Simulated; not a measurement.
# ZrGaNi2, PBE: a self-consistent calculation at fixed positions

Program: an electronic-structure code (development build), plane waves with its own PAW datasets. The cell is strained, with displaced atoms. It was generated, and needn't be a real material.

## Input

Lengths are in Å, energies in eV and positions fractional. Keys for the starting density, mixing and convergence are left out.

```yaml
crystal:
  lattice:
    - [-0.058435, 2.94327, 3.094402]
    - [3.228516, -0.146252, 3.182219]
    - [3.082546, 2.885117, -0.000282]
  atoms:
    - { symbol: Zr, position: [0.492832, 0.522631, 0.520108] }
    - { symbol: Ga, position: [0.9945, 0.9789, 0.011437] }
    - { symbol: Ni, position: [0.269535, 0.232581, 0.264239] }
    - { symbol: Ni, position: [0.726735, 0.767498, 0.754706] }
kpoints:
  mp_grid: { grid: [5, 5, 5], shift: [0.5, 0.0, 0.0] }
magnetization:
  spin_polarized: false
scf:
  occupations: { method: fermi_dirac }
  lower_state_search: "off"
hamiltonian:
  pseudopotentials: { kind: paw }
  xc: pbe
basis:
  ecutwfc: 420
```

## Result

- Free energy: -19648.2895 eV per cell, -4912.0724 eV per atom (its zero depends on the PAW datasets)
- Energy extrapolated to zero smearing: -19648.2406 eV per cell
- Valence electrons: 61
- k-points at the start of the run: 63
- Spin: not polarised

Electrons near each atom are the smooth valence density's integral over a sphere (radii in Å: Zr 1.40, Ga 1.40, Ni 1.38). The spheres may overlap, only waves up to 11 Å⁻¹ are summed, and the values aren't ionic charges.

| Atom | Electrons |
|---|---|
| Zr 1 | 10.14 |
| Ga 2 | 12.19 |
| Ni 3 | 17.72 |
| Ni 4 | 17.77 |

Long-wave Fourier components of the smooth valence density, as the integral over the cell of the density times exp(-iG·r), in electrons:

| h k l | d, Å | Re | Im |
|---|---|---|---|
| 0 1 0 | 3.726 | 6.00 | 2.39 |
| 1 0 0 | 3.590 | -1.14 | -0.02 |
| 0 0 1 | 3.501 | 2.04 | 0.23 |
| 1 1 1 | 3.494 | 4.62 | 2.41 |
| 0 1 1 | 3.179 | -12.4 | 0.54 |
| 1 1 0 | 3.137 | -12.5 | 0.62 |
| 1 0 1 | 2.982 | -11.9 | 0.47 |
| 1 2 1 | 2.263 | 34.0 | -0.78 |
| 1 -1 0 | 2.250 | 33.6 | 0.25 |
| 1 0 -1 | 2.204 | 33.5 | 3.03 |
| 0 1 -1 | 2.191 | 33.2 | 2.76 |
| 2 1 1 | 2.132 | 32.3 | -0.47 |
| 1 1 2 | 2.107 | 32.0 | -3.34 |
| 0 2 1 | 1.960 | 0.04 | 2.76 |

This state isn't known to be the ground state. Spin polarisation was switched off, and a magnetic state may lie much lower.
